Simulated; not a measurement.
# Si2Mg4, r2SCAN: a self-consistent calculation at fixed positions

Program: an electronic-structure code (development build), plane waves with its own PAW datasets. The cell is a crystal's, with a point defect. It was generated, and needn't be a real material.

## Input

Lengths are in Å, energies in eV and positions fractional. Keys for the starting density, mixing and convergence are left out.

```yaml
crystal:
  lattice:
    - [-3.092259, 6.238616, 3.081876]
    - [3.130568, -0.021019, 3.162221]
    - [3.149101, 3.167505, -0.039552]
  atoms:
    - { symbol: Si, position: [0.970916, 0.994239, 0.027474] }
    - { symbol: Mg, position: [0.458529, 0.472368, 0.034195] }
    - { symbol: Si, position: [0.132359, 0.377074, 0.243051] }
    - { symbol: Mg, position: [0.631959, 0.909721, 0.211601] }
    - { symbol: Mg, position: [0.384325, 0.139356, 0.744346] }
    - { symbol: Mg, position: [0.876087, 0.613178, 0.758486] }
kpoints:
  mp_grid: { grid: [3, 5, 5], shift: [0.5, 0.5, 0.5] }
magnetization:
  spin_polarized: false
scf:
  occupations: { method: fermi_dirac, width: 0.0462 }
  lower_state_search: "off"
hamiltonian:
  pseudopotentials: { kind: paw }
  xc: r2scan
basis:
  ecutwfc: 500
```

## Result

- Free energy: -8980.6015 eV per cell, -1496.7669 eV per atom (its zero depends on the PAW datasets)
- Energy extrapolated to zero smearing: -8980.5906 eV per cell
- Valence electrons: 48
- k-points at the start of the run: 38
- Spin: not polarised

Electrons near each atom are the smooth valence density's integral over a sphere (radii in Å: Si 1.40, Mg 1.40). The spheres may overlap, only waves up to 11 Å⁻¹ are summed, and the values aren't ionic charges.

| Atom | Electrons |
|---|---|
| Si 1 | 3.27 |
| Mg 2 | 9.35 |
| Si 3 | 3.08 |
| Mg 4 | 9.09 |
| Mg 5 | 9.00 |
| Mg 6 | 8.98 |

Long-wave Fourier components of the smooth valence density, as its integral over the cell times exp(-iG·r), in electrons:

| h k l | d, Å | Re | Im |
|---|---|---|---|
| 1 0 0 | 7.176 | -10.2 | 2.98 |
| 1 0 1 | 3.835 | -2.74 | 5.13 |
| 0 1 0 | 3.830 | -1.51 | 0.73 |
| 0 1 1 | 3.784 | -1.25 | -4.54 |
| 0 0 1 | 3.678 | 11.3 | 4.19 |
| 1 -1 0 | 3.649 | 7.70 | -5.12 |
| 1 1 1 | 3.618 | 8.61 | -4.13 |
| 2 0 0 | 3.588 | 8.31 | 10.5 |
| 1 1 0 | 3.161 | -14.7 | 5.94 |
| 2 0 1 | 3.148 | -14.6 | 2.52 |
| 1 -1 -1 | 3.130 | -14.7 | 3.39 |
| 1 0 -1 | 2.903 | -9.99 | -4.91 |
| 2 -1 0 | 2.877 | -9.45 | -7.22 |
| 2 1 1 | 2.865 | -8.72 | -6.12 |

This state isn't known to be the ground state.
